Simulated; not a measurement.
# K2As2O6, PBE: a self-consistent calculation at fixed positions

Program: an electronic-structure code (development build), plane waves with its own PAW datasets. The cell is a known structure type with other elements put in, then strained and with its atoms displaced. It was generated, and needn't be a real material.

## Input

Lengths are in Å, energies in eV and positions fractional. Keys for the starting density, mixing and convergence are left out.

```yaml
crystal:
  lattice:
    - [5.536136, -0.02115, 0.002975]
    - [-2.786384, 4.752871, 0.003604]
    - [-2.77112, 1.597375, 5.674425]
  atoms:
    - { symbol: K, position: [0.99817, 0.00586, 0.002065] }
    - { symbol: K, position: [0.496766, 0.501581, 0.500502] }
    - { symbol: As, position: [0.244381, 0.739159, 0.750163] }
    - { symbol: As, position: [0.754546, 0.253574, 0.244778] }
    - { symbol: O, position: [0.92542, 0.739553, 0.745914] }
    - { symbol: O, position: [0.238176, 0.444527, 0.74072] }
    - { symbol: O, position: [0.5588, 0.054308, 0.748782] }
    - { symbol: O, position: [0.062769, 0.252913, 0.247888] }
    - { symbol: O, position: [0.747986, 0.561696, 0.256755] }
    - { symbol: O, position: [0.434318, 0.942959, 0.251837] }
kpoints:
  mp_grid: { grid: [4, 4, 3], shift: [0.0, 0.5, 0.5] }
magnetization:
  spin_polarized: false
scf:
  occupations: { method: fermi_dirac }
  lower_state_search: "off"
hamiltonian:
  pseudopotentials: { kind: paw }
  xc: pbe
basis:
  ecutwfc: 420
```

## Result

- Free energy: -16187.7375 eV per cell, -1618.7738 eV per atom (its zero depends on the PAW datasets)
- Energy extrapolated to zero smearing: -16187.7375 eV per cell
- Valence electrons: 84
- k-points at the start of the run: 24
- Spin: not polarised

Electrons near each atom are the smooth valence density's integral over a sphere (radii in Å: K 1.40, As 1.40, O 0.95). The spheres may overlap, only waves up to 11 Å⁻¹ are summed, and the values aren't ionic charges.

| Atom | Electrons |
|---|---|
| K 1 | 8.14 |
| K 2 | 8.16 |
| As 3 | 15.77 |
| As 4 | 15.51 |
| O 5 | 5.63 |
| O 6 | 5.76 |
| O 7 | 5.66 |
| O 8 | 5.68 |
| O 9 | 5.63 |
| O 10 | 5.65 |

Long-wave Fourier components of the smooth valence density, as its integral over the cell times exp(-iG·r), in electrons:

| h k l | d, Å | Re | Im |
|---|---|---|---|
| 0 0 1 | 5.674 | -0.32 | -0.06 |
| 1 -1 -1 | 4.617 | 0.42 | 0.81 |
| 1 0 0 | 4.591 | 0.90 | 0.11 |
| 0 1 0 | 4.566 | -1.45 | 0.07 |
| 1 -1 0 | 4.179 | -13.2 | 1.06 |
| 1 0 -1 | 4.154 | -12.1 | 0.38 |
| 0 1 1 | 4.146 | -12.8 | -1.75 |
| 1 -1 -2 | 3.184 | 33.0 | -0.39 |
| 1 0 1 | 3.177 | 33.0 | 0.67 |
| 0 1 -1 | 3.164 | 34.1 | 0.07 |
| 0 0 2 | 2.837 | -35.1 | -1.20 |
| 1 -1 1 | 2.776 | -1.13 | -0.28 |
| 0 1 2 | 2.768 | 0.23 | -0.23 |
| 2 -1 -1 | 2.768 | 15.5 | -0.60 |

This state isn't known to be the ground state.
